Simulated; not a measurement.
# Tl3Y, RPBE with spin-orbit coupling: a self-consistent calculation at fixed positions

Program: an electronic-structure code (development build), plane waves with its own PAW datasets. The cell is strained, with displaced atoms. It was generated, and needn't be a real material.

## Input

Lengths are in Å, energies in eV and positions fractional. Keys for the starting density, mixing and convergence are left out.

```yaml
crystal:
  lattice:
    - [4.665057, 0.002608, 0.000384]
    - [0.002608, 4.666262, 0.001601]
    - [0.000384, 0.001601, 4.678926]
  atoms:
    - { symbol: Tl, position: [0.986021, 0.505756, 0.515502] }
    - { symbol: Tl, position: [0.485063, 0.000957, 0.536391] }
    - { symbol: Tl, position: [0.461956, 0.499665, 0.996367] }
    - { symbol: "Y", position: [0.02373, 0.009376, 0.998703] }
kpoints:
  mp_grid: { grid: [4, 4, 4], shift: [0.5, 0.5, 0.0] }
magnetization:
  noncollinear: true
  spin_orbit: true
scf:
  occupations: { method: fermi_dirac }
hamiltonian:
  pseudopotentials: { kind: paw_fr }
  xc: rpbe
basis:
  ecutwfc: 420
```

## Result

- Free energy: -38341.2633 eV per cell, -9585.3158 eV per atom (its zero depends on the PAW datasets)
- Energy extrapolated to zero smearing: -38341.2335 eV per cell
- Valence electrons: 50
- k-points at the start of the run: 32
- Spin: spinor wavefunctions, with every site's spin moment under 0.01 μB

Electrons near each atom are the smooth valence density's integral over a sphere (radii in Å: Tl 1.40, Y 1.40). The spheres may overlap, only waves up to 11 Å⁻¹ are summed, and the values aren't ionic charges.

| Atom | Electrons |
|---|---|
| Tl 1 | 11.38 |
| Tl 2 | 11.39 |
| Tl 3 | 11.40 |
| Y 4 | 8.86 |

Long-wave Fourier components of the smooth valence density, as its integral over the cell times exp(-iG·r), in electrons:

| h k l | d, Å | Re | Im |
|---|---|---|---|
| 0 0 1 | 4.679 | -1.78 | 3.45 |
| 0 1 0 | 4.666 | -2.08 | -0.18 |
| 1 0 0 | 4.665 | -1.88 | -3.53 |
| 0 1 1 | 3.305 | -1.77 | 0.30 |
| 1 0 1 | 3.304 | -1.78 | -3.74 |
| 1 0 -1 | 3.303 | -2.08 | -1.58 |
| 0 1 -1 | 3.303 | -1.75 | -1.47 |
| 1 1 0 | 3.301 | -2.22 | -0.46 |
| 1 -1 0 | 3.297 | -2.05 | -0.46 |
| 1 1 1 | 2.698 | 22.4 | -0.45 |
| 1 1 -1 | 2.696 | 22.1 | 3.14 |
| 1 -1 -1 | 2.696 | 22.1 | 4.14 |
| 1 -1 1 | 2.695 | 22.5 | 0.57 |
| 0 0 2 | 2.340 | 18.0 | -2.85 |

This state isn't known to be the ground state.
